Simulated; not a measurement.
# ZrRb2Cl6, a composed functional: a self-consistent calculation at fixed positions

Program: an electronic-structure code (development build), plane waves with its own PAW datasets. The cell is a slab in vacuum. It was generated, and needn't be a real material.

## Input

Lengths are in Å, energies in eV and positions fractional. Keys for the starting density, mixing and convergence are left out.

```yaml
crystal:
  lattice:
    - [7.107393, 0.0, 0.0]
    - [3.563927, -6.2769, 0.0]
    - [0.0, 0.0, 15.444708]
  atoms:
    - { symbol: Zr, position: [0.161688, 0.178743, 0.189969] }
    - { symbol: Rb, position: [0.498829, 0.522349, 0.283446] }
    - { symbol: Rb, position: [0.829964, 0.843098, 0.094642] }
    - { symbol: Cl, position: [0.479059, 0.026617, 0.283821] }
    - { symbol: Cl, position: [0.00324, 0.505892, 0.28055] }
    - { symbol: Cl, position: [0.845115, 0.324171, 0.097089] }
    - { symbol: Cl, position: [0.32428, 0.85296, 0.100024] }
    - { symbol: Cl, position: [0.326793, 0.332567, 0.097091] }
    - { symbol: Cl, position: [0.00238, 0.02963, 0.276207] }
kpoints:
  mp_grid: { grid: [3, 3, 1], shift: [0.0, 0.0, 0.0] }
magnetization:
  spin_polarized: false
scf:
  occupations: { method: fermi_dirac }
  lower_state_search: "off"
hamiltonian:
  pseudopotentials: { kind: paw }
  xc:
    exchange: { pbe: { weight: 1.0, kappa: 0.87, mu: 0.1233 } }
    correlation: lyp
basis:
  ecutwfc: 420
```

## Result

- Free energy: -16913.0672 eV per cell, -1879.2297 eV per atom (its zero depends on the PAW datasets)
- Energy extrapolated to zero smearing: -16913.0672 eV per cell
- Valence electrons: 72
- k-points at the start of the run: 5
- Spin: not polarised

Electrons near each atom are the smooth valence density's integral over a sphere (radii in Å: Zr 1.40, Rb 1.40, Cl 1.28). The spheres may overlap, only waves up to 11 Å⁻¹ are summed, and the values aren't ionic charges.

| Atom | Electrons |
|---|---|
| Zr 1 | 10.13 |
| Rb 2 | 7.41 |
| Rb 3 | 7.41 |
| Cl 4 | 6.23 |
| Cl 5 | 6.22 |
| Cl 6 | 6.24 |
| Cl 7 | 6.23 |
| Cl 8 | 6.23 |
| Cl 9 | 6.28 |

Long-wave Fourier components of the smooth valence density, as its integral over the cell times exp(-iG·r), in electrons:

| h k l | d, Å | Re | Im |
|---|---|---|---|
| 0 0 1 | 15.445 | 22.5 | -56.0 |
| 0 0 2 | 7.722 | -23.1 | -22.1 |
| 0 1 0 | 6.277 | 4.89 | -9.62 |
| 1 1 0 | 6.189 | -5.34 | -9.10 |
| 1 0 0 | 6.181 | 5.38 | -8.86 |
| 0 1 1 | 5.815 | -5.44 | -6.73 |
| 0 1 -1 | 5.815 | 11.9 | 0.80 |
| 1 1 1 | 5.745 | -11.2 | 2.27 |
| 1 1 -1 | 5.745 | 6.07 | -6.42 |
| 1 0 1 | 5.738 | -4.91 | -6.70 |
| 1 0 -1 | 5.738 | 11.7 | 2.05 |
| 0 0 3 | 5.148 | -1.14 | 0.63 |
| 0 1 2 | 4.871 | -6.33 | 1.67 |
| 0 1 -2 | 4.871 | 3.65 | 11.1 |

This state isn't known to be the ground state.
